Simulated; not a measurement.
# EuCo2Al9, r2SCAN: a self-consistent calculation at fixed positions

Program: an electronic-structure code (development build), plane waves with its own PAW datasets. The cell matches entry 8101513 of the Crystallography Open Database, at 0.961 times its volume per atom.

## Input

Lengths are in Å, energies in eV and positions fractional. Keys for the starting density, mixing and convergence are left out.

```yaml
crystal:
  lattice:
    - [7.762147, 0.0, 0.0]
    - [-3.8810735, 6.72221669, 0.0]
    - [0.0, 0.0, 3.84702467]
  atoms:
    - { symbol: Eu, position: [0.0, 0.0, 0.0] }
    - { symbol: Co, position: [0.3333, 0.6667, 0.0] }
    - { symbol: Co, position: [0.6666, 0.3333, 0.0] }
    - { symbol: Al, position: [0.5, 0.0, 0.0] }
    - { symbol: Al, position: [0.5, 0.5, 0.0] }
    - { symbol: Al, position: [0.0, 0.5, 0.0] }
    - { symbol: Al, position: [0.21273, 0.42546, 0.5] }
    - { symbol: Al, position: [0.78727, 0.21273, 0.5] }
    - { symbol: Al, position: [0.57454, 0.78727, 0.5] }
    - { symbol: Al, position: [0.78727, 0.57454, 0.5] }
    - { symbol: Al, position: [0.21273, 0.78727, 0.5] }
    - { symbol: Al, position: [0.42546, 0.21273, 0.5] }
kpoints:
  mp_grid: { grid: [3, 3, 5], shift: [0.0, 0.0, 0.5] }
magnetization:
  spin_polarized: false
scf:
  occupations: { method: methfessel_paxton, width: 0.0719 }
hamiltonian:
  pseudopotentials: { kind: paw }
  xc: r2scan
basis:
  ecutwfc: 500
```

## Result

- Free energy: -23904.1840 eV per cell, -1992.0153 eV per atom (its zero depends on the PAW datasets)
- Energy extrapolated to zero smearing: -23904.1819 eV per cell
- Valence electrons: 78
- k-points at the start of the run: 23 (the crystal's symmetry wasn't imposed)
- Spin: not polarised

Electrons near each atom are the smooth valence density's integral over a sphere (radii in Å: Eu 1.40, Co 1.39, Al 1.40). The spheres may overlap, only waves up to 11 Å⁻¹ are summed, and the values aren't ionic charges.

| Atom | Electrons |
|---|---|
| Eu 1 | 14.68 |
| Co 2 | 17.43 |
| Co 3 | 17.43 |
| Al 4 | 2.52 |
| Al 5 | 2.52 |
| Al 6 | 2.52 |
| Al 7 | 2.26 |
| Al 8 | 2.26 |
| Al 9 | 2.26 |
| Al 10 | 2.26 |
| Al 11 | 2.26 |
| Al 12 | 2.26 |

Long-wave Fourier components of the smooth valence density, as its integral over the cell times exp(-iG·r), in electrons:

| h k l | d, Å | Re | Im |
|---|---|---|---|
| 0 1 0 | 6.722 | -5.34 | 0.00 |
| 1 0 0 | 6.722 | -5.36 | -0.01 |
| 1 -1 0 | 6.722 | -5.36 | -0.01 |
| 1 1 0 | 3.881 | 38.3 | 0.01 |
| 1 -2 0 | 3.881 | 38.3 | 0.01 |
| 2 -1 0 | 3.881 | 38.3 | 0.02 |
| 0 0 1 | 3.847 | 36.4 | 0.00 |
| 0 2 0 | 3.361 | -2.40 | 0.00 |
| 2 0 0 | 3.361 | -2.38 | -0.01 |
| 2 -2 0 | 3.361 | -2.38 | -0.01 |
| 0 1 1 | 3.339 | -3.14 | 0.00 |
| 0 1 -1 | 3.339 | -3.13 | 0.00 |
| 1 0 1 | 3.339 | -3.14 | 0.00 |
| 1 0 -1 | 3.339 | -3.14 | 0.00 |

This state isn't known to be the ground state.
